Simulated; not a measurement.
# Bi2O4ClGd, PBE: a self-consistent calculation at fixed positions

Program: an electronic-structure code (development build), plane waves with its own PAW datasets. The cell is strained, with displaced atoms. It was generated, and needn't be a real material.

## Input

Lengths are in Å, energies in eV and positions fractional. Keys for the starting density, mixing and convergence are left out.

```yaml
crystal:
  lattice:
    - [3.955945, 0.016901, -0.03265]
    - [0.016901, 3.868915, -0.057308]
    - [-0.07516, -0.131922, 8.845743]
  atoms:
    - { symbol: Bi, position: [0.506401, 0.511988, 0.724388] }
    - { symbol: Bi, position: [0.536014, 0.483802, 0.289876] }
    - { symbol: O, position: [0.598494, 0.924879, 0.862924] }
    - { symbol: O, position: [0.07346, 0.458528, 0.848906] }
    - { symbol: O, position: [0.539038, 0.924509, 0.146291] }
    - { symbol: O, position: [0.985878, 0.505748, 0.179978] }
    - { symbol: Cl, position: [0.967023, 0.979476, 0.483631] }
    - { symbol: Gd, position: [0.002637, 0.97999, 0.997313] }
kpoints:
  mp_grid: { grid: [5, 5, 2], shift: [0.5, 0.5, 0.5] }
magnetization:
  spin_polarized: false
scf:
  occupations: { method: fermi_dirac }
  lower_state_search: "off"
hamiltonian:
  pseudopotentials: { kind: paw }
  xc: pbe
basis:
  ecutwfc: 420
```

## Result

- Free energy: -37471.0998 eV per cell, -4683.8875 eV per atom (its zero depends on the PAW datasets)
- Energy extrapolated to zero smearing: -37470.7388 eV per cell
- Valence electrons: 79
- k-points at the start of the run: 25
- Spin: not polarised

Electrons near each atom are the smooth valence density's integral over a sphere (radii in Å: Bi 1.40, O 0.95, Cl 1.28, Gd 1.40). The spheres may overlap, only waves up to 11 Å⁻¹ are summed, and the values aren't ionic charges.

| Atom | Electrons |
|---|---|
| Bi 1 | 12.86 |
| Bi 2 | 12.81 |
| O 3 | 5.80 |
| O 4 | 5.71 |
| O 5 | 5.66 |
| O 6 | 5.69 |
| Cl 7 | 6.19 |
| Gd 8 | 16.09 |

Long-wave Fourier components of the smooth valence density, as its integral over the cell times exp(-iG·r), in electrons:

| h k l | d, Å | Re | Im |
|---|---|---|---|
| 0 0 1 | 8.842 | 17.8 | -0.97 |
| 0 0 2 | 4.421 | -8.16 | 4.30 |
| 1 0 0 | 3.955 | -1.46 | 5.78 |
| 0 1 0 | 3.868 | -3.18 | 5.41 |
| 1 0 -1 | 3.633 | 8.15 | 0.51 |
| 1 0 1 | 3.588 | 13.4 | -0.91 |
| 0 1 -1 | 3.583 | 12.4 | 3.31 |
| 0 1 1 | 3.506 | 11.8 | 3.30 |
| 1 0 -2 | 2.972 | 25.4 | -2.39 |
| 0 1 -2 | 2.955 | 28.7 | 2.14 |
| 0 0 3 | 2.947 | -0.60 | 1.38 |
| 1 0 2 | 2.924 | 24.7 | -0.81 |
| 0 1 2 | 2.869 | 30.9 | 0.57 |
| 1 1 0 | 2.777 | 10.1 | 0.73 |

This state isn't known to be the ground state.
